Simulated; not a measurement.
# CeB2Ru3, PBE: a self-consistent calculation at fixed positions

Program: an electronic-structure code (development build), plane waves with its own PAW datasets. The cell is a crystal's, with a point defect. It was generated, and needn't be a real material.

## Input

Lengths are in Å, energies in eV and positions fractional. Keys for the starting density, mixing and convergence are left out.

```yaml
crystal:
  lattice:
    - [2.763899, 4.806607, -0.014997]
    - [-2.793241, 4.823548, 0.020924]
    - [-0.019827, 0.001889, 3.111072]
  atoms:
    - { symbol: Ce, position: [0.994804, 0.002287, 0.004735] }
    - { symbol: B, position: [0.333701, 0.329499, 0.002075] }
    - { symbol: B, position: [0.666431, 0.661373, 0.013625] }
    - { symbol: Ru, position: [0.501867, 0.501332, 0.496684] }
    - { symbol: Ru, position: [0.491348, 0.011683, 0.487762] }
    - { symbol: Ru, position: [0.994967, 0.499663, 0.495575] }
kpoints:
  mp_grid: { grid: [4, 4, 6], shift: [0.5, 0.5, 0.5] }
magnetization:
  spin_polarized: false
scf:
  occupations: { method: fermi_dirac }
  lower_state_search: "off"
hamiltonian:
  pseudopotentials: { kind: paw }
  xc: pbe
basis:
  ecutwfc: 420
```

## Result

- Free energy: -24526.3564 eV per cell, -4087.7261 eV per atom (its zero depends on the PAW datasets)
- Energy extrapolated to zero smearing: -24526.2673 eV per cell
- Valence electrons: 66
- k-points at the start of the run: 48
- Spin: not polarised

Electrons near each atom are the smooth valence density's integral over a sphere (radii in Å: Ce 1.40, B 1.15, Ru 1.40). The spheres may overlap, only waves up to 11 Å⁻¹ are summed, and the values aren't ionic charges.

| Atom | Electrons |
|---|---|
| Ce 1 | 9.42 |
| B 2 | 3.04 |
| B 3 | 3.02 |
| Ru 4 | 15.41 |
| Ru 5 | 15.40 |
| Ru 6 | 15.41 |

Long-wave Fourier components of the smooth valence density, as its integral over the cell times exp(-iG·r), in electrons:

| h k l | d, Å | Re | Im |
|---|---|---|---|
| 0 1 0 | 4.826 | -7.25 | -1.06 |
| 1 1 0 | 4.815 | -7.17 | -0.37 |
| 1 0 0 | 4.800 | -7.19 | 0.12 |
| 0 0 1 | 3.111 | -22.1 | -1.57 |
| 1 2 0 | 2.787 | -2.77 | 1.59 |
| 1 -1 0 | 2.778 | -2.74 | -1.35 |
| 2 1 0 | 2.772 | -2.80 | 0.28 |
| 0 1 1 | 2.629 | 10.9 | 0.20 |
| 1 0 -1 | 2.623 | 10.7 | -0.35 |
| 1 1 1 | 2.614 | 10.7 | 1.00 |
| 1 1 -1 | 2.612 | 10.8 | -0.33 |
| 0 1 -1 | 2.601 | 10.7 | 0.75 |
| 1 0 1 | 2.598 | 10.7 | 0.74 |
| 0 2 0 | 2.413 | 24.6 | -1.38 |

This state isn't known to be the ground state.
